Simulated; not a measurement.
# Br6S2Pt, PBE: a self-consistent calculation at fixed positions

Program: an electronic-structure code (development build), plane waves with its own PAW datasets. The cell is a known structure type with other elements put in, then strained and with its atoms displaced. It was generated, and needn't be a real material.

## Input

Lengths are in Å, energies in eV and positions fractional. Keys for the starting density, mixing and convergence are left out.

```yaml
crystal:
  lattice:
    - [4.461638, -0.114756, -0.061048]
    - [-0.720478, 6.85242, -0.081255]
    - [-1.246135, -2.177847, 7.931695]
  atoms:
    - { symbol: Br, position: [0.343892, 0.012852, 0.272859] }
    - { symbol: Br, position: [0.597238, 0.941936, 0.700196] }
    - { symbol: Br, position: [0.225798, 0.310447, 0.068672] }
    - { symbol: Br, position: [0.784659, 0.715777, 0.936421] }
    - { symbol: S, position: [0.265977, 0.28314, 0.275197] }
    - { symbol: S, position: [0.831538, 0.77125, 0.720208] }
    - { symbol: Pt, position: [0.532524, 0.531158, 0.499058] }
    - { symbol: Br, position: [0.194847, 0.372055, 0.628901] }
    - { symbol: Br, position: [0.809468, 0.653882, 0.345323] }
kpoints:
  mp_grid: { grid: [4, 3, 3], shift: [0.5, 0.5, 0.5] }
magnetization:
  spin_polarized: false
scf:
  occupations: { method: fermi_dirac }
  lower_state_search: "off"
hamiltonian:
  pseudopotentials: { kind: paw }
  xc: pbe
basis:
  ecutwfc: 420
```

## Result

- Free energy: -31016.2370 eV per cell, -3446.2486 eV per atom (its zero depends on the PAW datasets)
- Energy extrapolated to zero smearing: -31016.2366 eV per cell
- Valence electrons: 72
- k-points at the start of the run: 18
- Spin: not polarised

Electrons near each atom are the smooth valence density's integral over a sphere (radii in Å: Br 1.40, S 1.32, Pt 1.40). The spheres may overlap, only waves up to 11 Å⁻¹ are summed, and the values aren't ionic charges.

| Atom | Electrons |
|---|---|
| Br 1 | 6.44 |
| Br 2 | 6.96 |
| Br 3 | 6.77 |
| Br 4 | 6.41 |
| S 5 | 6.69 |
| S 6 | 6.74 |
| Pt 7 | 17.69 |
| Br 8 | 6.28 |
| Br 9 | 6.49 |

Long-wave Fourier components of the smooth valence density, as its integral over the cell times exp(-iG·r), in electrons:

| h k l | d, Å | Re | Im |
|---|---|---|---|
| 0 0 1 | 7.884 | -17.8 | -1.19 |
| 0 1 0 | 6.555 | -15.8 | 5.59 |
| 0 1 -1 | 5.929 | 23.5 | -4.44 |
| 0 1 1 | 4.460 | 5.66 | -1.81 |
| 1 0 0 | 4.338 | -13.3 | 1.14 |
| 1 0 -1 | 4.164 | 23.6 | -3.50 |
| 1 -1 0 | 3.956 | 27.3 | -0.54 |
| 0 0 2 | 3.942 | 3.10 | -1.65 |
| 0 1 -2 | 3.898 | -11.5 | 1.42 |
| 1 -1 -1 | 3.550 | -0.98 | 0.52 |
| 1 -1 1 | 3.522 | -16.8 | -1.58 |
| 1 0 1 | 3.519 | 4.30 | -1.39 |
| 1 1 -1 | 3.481 | -5.02 | 4.62 |
| 0 2 -1 | 3.383 | -9.60 | 4.33 |

This state isn't known to be the ground state.
